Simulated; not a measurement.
# O10Sr2CsTa3, a composed functional: a self-consistent calculation at fixed positions

Program: an electronic-structure code (development build), plane waves with its own PAW datasets. The cell is strained, with displaced atoms. It was generated, and needn't be a real material.

## Input

Lengths are in Å, energies in eV and positions fractional. Keys for the starting density, mixing and convergence are left out.

```yaml
crystal:
  lattice:
    - [3.88998661, 0.00149258, -6.961e-05]
    - [0.00149258, 3.88500058, 0.00084819]
    - [-0.00027735, 0.0033797, 15.50112655]
  atoms:
    - { symbol: O, position: [0.00226678, 0.49831202, 0.25789158] }
    - { symbol: O, position: [0.49736554, 0.99896995, 0.25680411] }
    - { symbol: O, position: [0.99496697, 0.49051952, 0.7433098] }
    - { symbol: O, position: [0.50000374, 0.00115097, 0.74256944] }
    - { symbol: Sr, position: [0.49573931, 0.51073564, 0.14362241] }
    - { symbol: Sr, position: [0.50470365, 0.50536995, 0.85606966] }
    - { symbol: O, position: [0.99908482, 0.99975775, 0.39434034] }
    - { symbol: O, position: [0.99519681, 0.00288076, 0.6051113] }
    - { symbol: Cs, position: [0.496335, 0.5018099, 0.49992732] }
    - { symbol: Ta, position: [0.99581607, 0.99694375, 0.28214617] }
    - { symbol: Ta, position: [0.00183097, 0.00018408, 0.71582858] }
    - { symbol: O, position: [0.99740367, 0.99807371, 0.12856551] }
    - { symbol: O, position: [0.0016627, 0.9890911, 0.87116135] }
    - { symbol: O, position: [0.99930023, 0.49861441, 0.99937517] }
    - { symbol: O, position: [0.50519913, 0.9981691, 0.00012] }
    - { symbol: Ta, position: [0.99905092, 0.00183257, 0.99932474] }
kpoints:
  mp_grid: { grid: [5, 5, 2], shift: [0.5, 0.5, 0.5] }
magnetization:
  spin_polarized: false
scf:
  occupations: { method: fermi_dirac, width: 0.0148 }
  lower_state_search: "off"
hamiltonian:
  pseudopotentials: { kind: paw }
  xc:
    exchange: { pbe: { weight: 1.0, kappa: 0.844, mu: 0.1521 } }
    correlation: lyp
basis:
  ecutwfc: 420
```

## Result

- Free energy: -47726.6194 eV per cell, -2982.9137 eV per atom (its zero depends on the PAW datasets)
- Energy extrapolated to zero smearing: -47726.6194 eV per cell
- Valence electrons: 128
- k-points at the start of the run: 25
- Spin: not polarised

Electrons near each atom are the smooth valence density's integral over a sphere (radii in Å: O 0.95, Sr 1.40, Cs 1.40, Ta 1.40). The spheres may overlap, only waves up to 11 Å⁻¹ are summed, and the values aren't ionic charges.

| Atom | Electrons |
|---|---|
| O 1 | 5.82 |
| O 2 | 5.82 |
| O 3 | 5.81 |
| O 4 | 5.81 |
| Sr 5 | 8.07 |
| Sr 6 | 8.07 |
| O 7 | 5.78 |
| O 8 | 5.81 |
| Cs 9 | 6.68 |
| Ta 10 | 12.28 |
| Ta 11 | 12.33 |
| O 12 | 5.72 |
| O 13 | 5.73 |
| O 14 | 5.85 |
| O 15 | 5.85 |
| Ta 16 | 12.17 |

Long-wave Fourier components of the smooth valence density, as the integral over the cell of the density times exp(-iG·r), in electrons:

| h k l | d, Å | Re | Im |
|---|---|---|---|
| 0 0 1 | 15.501 | 20.3 | 0.03 |
| 0 0 2 | 7.751 | -15.3 | -0.07 |
| 0 0 3 | 5.167 | 12.1 | 0.33 |
| 1 0 0 | 3.890 | 28.7 | 0.50 |
| 0 1 0 | 3.885 | 28.7 | 0.69 |
| 0 0 4 | 3.875 | 24.0 | 0.28 |
| 1 0 -1 | 3.773 | 1.04 | 0.18 |
| 1 0 1 | 3.773 | 0.52 | 0.23 |
| 0 1 1 | 3.769 | 1.29 | 0.55 |
| 0 1 -1 | 3.768 | 0.30 | 0.62 |
| 1 0 -2 | 3.477 | -5.36 | 0.01 |
| 1 0 2 | 3.477 | -5.63 | 0.14 |
| 0 1 2 | 3.474 | -5.79 | -0.25 |
| 0 1 -2 | 3.473 | -5.23 | 0.31 |

This state isn't known to be the ground state.
